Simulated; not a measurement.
# Zn2Tl2O4, a composed functional: a self-consistent calculation at fixed positions

Program: an electronic-structure code (development build), plane waves with its own PAW datasets. The cell is a known structure type with other elements put in, then strained and with its atoms displaced. It was generated, and needn't be a real material.

## Input

Lengths are in Å, energies in eV and positions fractional. Keys for the starting density, mixing and convergence are left out.

```yaml
crystal:
  lattice:
    - [3.967164, 0.064779, 0.027716]
    - [1.889023, -5.659941, 0.122087]
    - [-0.040447, 0.1082, -5.690461]
  atoms:
    - { symbol: Zn, position: [0.309846, 0.375285, 0.747729] }
    - { symbol: Zn, position: [0.68508, 0.62102, 0.251715] }
    - { symbol: Tl, position: [0.990437, 0.033812, 0.755063] }
    - { symbol: Tl, position: [0.020552, 0.971414, 0.243897] }
    - { symbol: O, position: [0.120198, 0.761139, 0.997644] }
    - { symbol: O, position: [0.886474, 0.238093, 0.502154] }
    - { symbol: O, position: [0.87677, 0.235316, 0.002966] }
    - { symbol: O, position: [0.122384, 0.757242, 0.499235] }
kpoints:
  mp_grid: { grid: [4, 2, 2], shift: [0, 0, 0] }
magnetization:
  spin_polarized: false
scf:
  occupations: { method: cold, width: 0.0749 }
hamiltonian:
  pseudopotentials: { kind: paw }
  xc: { exchange: pbesol, correlation: pbesol, exx: { coeff: 0.388 } }
basis:
  ecutwfc: 420
```

## Result

The hybrid ran on the mesh above. Its free energy and density were then corrected to a 5×3×3 mesh, by adding the change that a PBEsol run showed between the two meshes.

- Free energy: -31555.6172 eV per cell, -3944.4522 eV per atom (its zero depends on the PAW datasets)
- Valence electrons: 74
- k-points at the start of the run: 12
- Spin: not polarised

Electrons near each atom are the smooth valence density's integral over a sphere (radii in Å: Zn 1.40, Tl 1.40, O 0.95). The spheres may overlap, only waves up to 11 Å⁻¹ are summed, and the values aren't ionic charges.

| Atom | Electrons |
|---|---|
| Zn 1 | 10.75 |
| Zn 2 | 10.71 |
| Tl 3 | 12.41 |
| Tl 4 | 12.31 |
| O 5 | 5.82 |
| O 6 | 5.77 |
| O 7 | 5.86 |
| O 8 | 5.73 |

Long-wave Fourier components of the smooth valence density, as its integral over the cell times exp(-iG·r), in electrons:

| h k l | d, Å | Re | Im |
|---|---|---|---|
| 0 0 1 | 5.687 | 0.45 | 0.04 |
| 0 1 0 | 5.687 | 7.02 | -0.49 |
| 0 1 -1 | 4.101 | -15.8 | -0.08 |
| 0 1 1 | 3.946 | 17.5 | 0.13 |
| 1 0 0 | 3.784 | 24.6 | -0.85 |
| 1 1 0 | 3.706 | 24.5 | -0.97 |
| 1 0 -1 | 3.152 | -14.1 | -0.04 |
| 1 0 1 | 3.148 | 15.0 | 0.57 |
| 1 1 -1 | 3.143 | 15.4 | 0.71 |
| 1 1 1 | 3.068 | -13.5 | -0.33 |
| 0 0 2 | 2.844 | -11.7 | -0.25 |
| 0 2 0 | 2.843 | -5.17 | -0.84 |
| 1 -1 0 | 2.787 | 16.3 | 0.07 |
| 1 2 0 | 2.696 | 15.8 | -0.40 |

This state isn't known to be the ground state.
